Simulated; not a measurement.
# V2La2O8, r2SCAN: a self-consistent calculation at fixed positions

Program: an electronic-structure code (development build), plane waves with its own PAW datasets. The cell is a known structure type with other elements put in, at an estimated volume. It was generated, and needn't be a real material.

## Input

Lengths are in Å, energies in eV and positions fractional. Keys for the starting density, mixing and convergence are left out.

```yaml
crystal:
  lattice:
    - [-3.634653, 3.634653, 3.287009]
    - [3.634653, -3.634653, 3.287009]
    - [3.634653, 3.634653, -3.287009]
  atoms:
    - { symbol: V, position: [0.625, 0.375, 0.25] }
    - { symbol: V, position: [0.375, 0.625, 0.75] }
    - { symbol: La, position: [0.125, 0.875, 0.25] }
    - { symbol: La, position: [0.875, 0.125, 0.75] }
    - { symbol: O, position: [0.8038, 0.7467, 0.4429] }
    - { symbol: O, position: [0.7467, 0.8038, 0.9429] }
    - { symbol: O, position: [0.8038, 0.3609, 0.0571] }
    - { symbol: O, position: [0.3609, 0.8038, 0.5571] }
    - { symbol: O, position: [0.1962, 0.6391, 0.9429] }
    - { symbol: O, position: [0.2533, 0.1962, 0.0571] }
    - { symbol: O, position: [0.1962, 0.2533, 0.5571] }
    - { symbol: O, position: [0.6391, 0.1962, 0.4429] }
kpoints:
  mp_grid: { grid: [4, 4, 4], shift: [0.0, 0.0, 0.0] }
magnetization:
  spin_polarized: false
scf:
  occupations: { method: tetrahedron }
  lower_state_search: "off"
hamiltonian:
  pseudopotentials: { kind: paw }
  xc: r2scan
basis:
  ecutwfc: 500
```

## Result

- Free energy: -22927.8024 eV per cell, -1910.6502 eV per atom (its zero depends on the PAW datasets)
- Valence electrons: 96
- k-points at the start of the run: 13
- Spin: not polarised

Electrons near each atom are the smooth valence density's integral over a sphere (radii in Å: V 1.40, La 1.40, O 0.95). The spheres may overlap, only waves up to 11 Å⁻¹ are summed, and the values aren't ionic charges.

| Atom | Electrons |
|---|---|
| V 1 | 13.38 |
| V 2 | 13.38 |
| La 3 | 8.38 |
| La 4 | 8.38 |
| O 5 | 5.70 |
| O 6 | 5.70 |
| O 7 | 5.70 |
| O 8 | 5.70 |
| O 9 | 5.70 |
| O 10 | 5.70 |
| O 11 | 5.70 |
| O 12 | 5.70 |

Long-wave Fourier components of the smooth valence density, as its integral over the cell times exp(-iG·r), in electrons:

| h k l | d, Å | Re | Im |
|---|---|---|---|
| 0 1 0 | 4.876 | -4.66 | 0.00 |
| 0 1 -1 | 4.876 | 4.66 | 0.00 |
| 1 0 0 | 4.876 | -4.66 | 0.00 |
| 1 0 -1 | 4.876 | -4.66 | 0.00 |
| 1 -1 1 | 3.635 | -33.7 | 0.00 |
| 1 -1 -1 | 3.635 | 33.7 | 0.00 |
| 0 1 1 | 2.914 | -16.1 | 0.00 |
| 0 1 -2 | 2.914 | 16.1 | 0.00 |
| 1 0 1 | 2.914 | 16.1 | 0.00 |
| 1 0 -2 | 2.914 | 16.1 | 0.00 |
| 1 -2 0 | 2.914 | 16.1 | 0.00 |
| 1 -2 1 | 2.914 | 16.1 | 0.00 |
| 2 -1 0 | 2.914 | 16.1 | 0.00 |
| 2 -1 -1 | 2.914 | -16.1 | 0.00 |

This state isn't known to be the ground state.
